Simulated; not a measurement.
# Er2Mn2K2O6, a composed functional: a self-consistent calculation at fixed positions

Program: an electronic-structure code (development build), plane waves with its own PAW datasets. The cell is a known structure type with other elements put in, at an estimated volume. It was generated, and needn't be a real material.

## Input

Lengths are in Å, energies in eV and positions fractional. Keys for the starting density, mixing and convergence are left out.

```yaml
crystal:
  lattice:
    - [0.0, 3.85429265, 0.0]
    - [6.45181679, -1.92714683, 0.0]
    - [1.86055319, 0.0, -6.9582566]
  atoms:
    - { symbol: Er, position: [0.65034, 0.30068, 0.92053] }
    - { symbol: Er, position: [0.34966, 0.69932, 0.07947] }
    - { symbol: Mn, position: [0.00657, 0.01314, 0.22218] }
    - { symbol: Mn, position: [0.99343, 0.98686, 0.77782] }
    - { symbol: K, position: [0.35705, 0.7141, 0.56401] }
    - { symbol: K, position: [0.64295, 0.2859, 0.43599] }
    - { symbol: O, position: [0.8318, 0.6636, 0.8674] }
    - { symbol: O, position: [0.1682, 0.3364, 0.1326] }
    - { symbol: O, position: [0.4937, 0.9874, 0.8019] }
    - { symbol: O, position: [0.5063, 0.0126, 0.1981] }
    - { symbol: O, position: [0.1516, 0.3032, 0.7212] }
    - { symbol: O, position: [0.8484, 0.6968, 0.2788] }
kpoints:
  mp_grid: { grid: [5, 3, 3], shift: [0.5, 0.5, 0.5] }
magnetization:
  spin_polarized: false
scf:
  occupations: { method: methfessel_paxton, width: 0.0243 }
  lower_state_search: "off"
hamiltonian:
  pseudopotentials: { kind: paw }
  xc:
    exchange: { pbe: { weight: 1.0, kappa: 1.268, mu: 0.2515 } }
    correlation: pbesol
basis:
  ecutwfc: 420
```

## Result

- Free energy: -38688.1071 eV per cell, -3224.0089 eV per atom (its zero depends on the PAW datasets)
- Energy extrapolated to zero smearing: -38688.1072 eV per cell
- Valence electrons: 128
- k-points at the start of the run: 23
- Spin: not polarised

Electrons near each atom are the smooth valence density's integral over a sphere (radii in Å: Er 1.40, Mn 1.40, K 1.40, O 0.95). The spheres may overlap, only waves up to 11 Å⁻¹ are summed, and the values aren't ionic charges.

| Atom | Electrons |
|---|---|
| Er 1 | 20.07 |
| Er 2 | 20.07 |
| Mn 3 | 14.97 |
| Mn 4 | 14.97 |
| K 5 | 7.93 |
| K 6 | 7.93 |
| O 7 | 5.65 |
| O 8 | 5.65 |
| O 9 | 5.72 |
| O 10 | 5.72 |
| O 11 | 5.64 |
| O 12 | 5.64 |

Long-wave Fourier components of the smooth valence density, as its integral over the cell times exp(-iG·r), in electrons:

| h k l | d, Å | Re | Im |
|---|---|---|---|
| 0 0 1 | 6.958 | 34.7 | 0.00 |
| 0 1 0 | 6.233 | 13.0 | 0.00 |
| 0 1 1 | 5.385 | 9.44 | 0.00 |
| 0 1 -1 | 4.141 | -13.5 | 0.00 |
| 1 0 0 | 3.682 | -2.66 | 0.00 |
| 1 -1 0 | 3.682 | -2.66 | 0.00 |
| 0 0 2 | 3.479 | -13.7 | 0.00 |
| 0 1 2 | 3.439 | -11.6 | 0.00 |
| 1 0 1 | 3.362 | -14.3 | 0.00 |
| 1 -1 -1 | 3.362 | -14.3 | 0.00 |
| 0 2 1 | 3.166 | -18.6 | 0.00 |
| 1 0 -1 | 3.157 | 0.86 | 0.00 |
| 1 -1 1 | 3.157 | 0.86 | 0.00 |
| 0 2 0 | 3.116 | -15.1 | 0.00 |

This state isn't known to be the ground state.
